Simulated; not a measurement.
# Si2Lu2Al, a composed functional: a self-consistent calculation at fixed positions

Program: an electronic-structure code (development build), plane waves with its own PAW datasets. The cell is a known structure type with other elements put in, at an estimated volume. It was generated, and needn't be a real material.

## Input

Lengths are in Å, energies in eV and positions fractional. Keys for the starting density, mixing and convergence are left out.

```yaml
crystal:
  lattice:
    - [0.0, 0.0, 3.934211]
    - [4.182858, -2.804756, 1.967106]
    - [4.182858, 2.804756, -1.967106]
  atoms:
    - { symbol: Si, position: [0.79, 0.71, 0.29] }
    - { symbol: Si, position: [0.21, 0.29, 0.71] }
    - { symbol: Lu, position: [0.5, 0.71218, 0.71218] }
    - { symbol: Lu, position: [0.5, 0.28782, 0.28782] }
    - { symbol: Al, position: [0.0, 0.0, 0.0] }
kpoints:
  mp_grid: { grid: [3, 2, 2], shift: [0, 0, 0] }
magnetization:
  spin_polarized: false
scf:
  occupations: { method: fermi_dirac }
hamiltonian:
  pseudopotentials: { kind: paw }
  xc: { exchange: pbe, correlation: pbe, exx: { coeff: 0.246 } }
basis:
  ecutwfc: 420
```

## Result

The hybrid ran on the mesh above. Its free energy and density were then corrected to a 6×4×4 mesh, by adding the change that a PBE run showed between the two meshes.

- Free energy: -31274.5200 eV per cell, -6254.9040 eV per atom (its zero depends on the PAW datasets)
- Valence electrons: 61
- k-points at the start of the run: 6
- Spin: not polarised

Electrons near each atom are the smooth valence density's integral over a sphere (radii in Å: Si 1.40, Lu 1.40, Al 1.40). The spheres may overlap, only waves up to 11 Å⁻¹ are summed, and the values aren't ionic charges.

| Atom | Electrons |
|---|---|
| Si 1 | 3.64 |
| Si 2 | 3.64 |
| Lu 3 | 22.96 |
| Lu 4 | 22.96 |
| Al 5 | 2.29 |

Long-wave Fourier components of the smooth valence density, as its integral over the cell times exp(-iG·r), in electrons:

| h k l | d, Å | Re | Im |
|---|---|---|---|
| 0 0 1 | 4.659 | -9.49 | 0.00 |
| 0 1 0 | 4.659 | -9.49 | 0.00 |
| 0 1 1 | 4.183 | -30.3 | 0.00 |
| 1 0 -1 | 3.560 | 6.47 | 0.00 |
| 1 1 0 | 3.560 | 6.47 | 0.00 |
| 1 0 0 | 3.221 | -34.4 | 0.00 |
| 1 1 -1 | 3.221 | -34.4 | 0.00 |
| 0 1 -1 | 2.805 | 31.7 | 0.00 |
| 1 0 -2 | 2.552 | 27.9 | 0.00 |
| 1 1 1 | 2.552 | 27.9 | 0.00 |
| 1 2 0 | 2.552 | 27.9 | 0.00 |
| 1 -1 -1 | 2.552 | 27.9 | 0.00 |
| 0 1 2 | 2.497 | 19.7 | 0.00 |
| 0 2 1 | 2.497 | 19.7 | 0.00 |

This state isn't known to be the ground state.
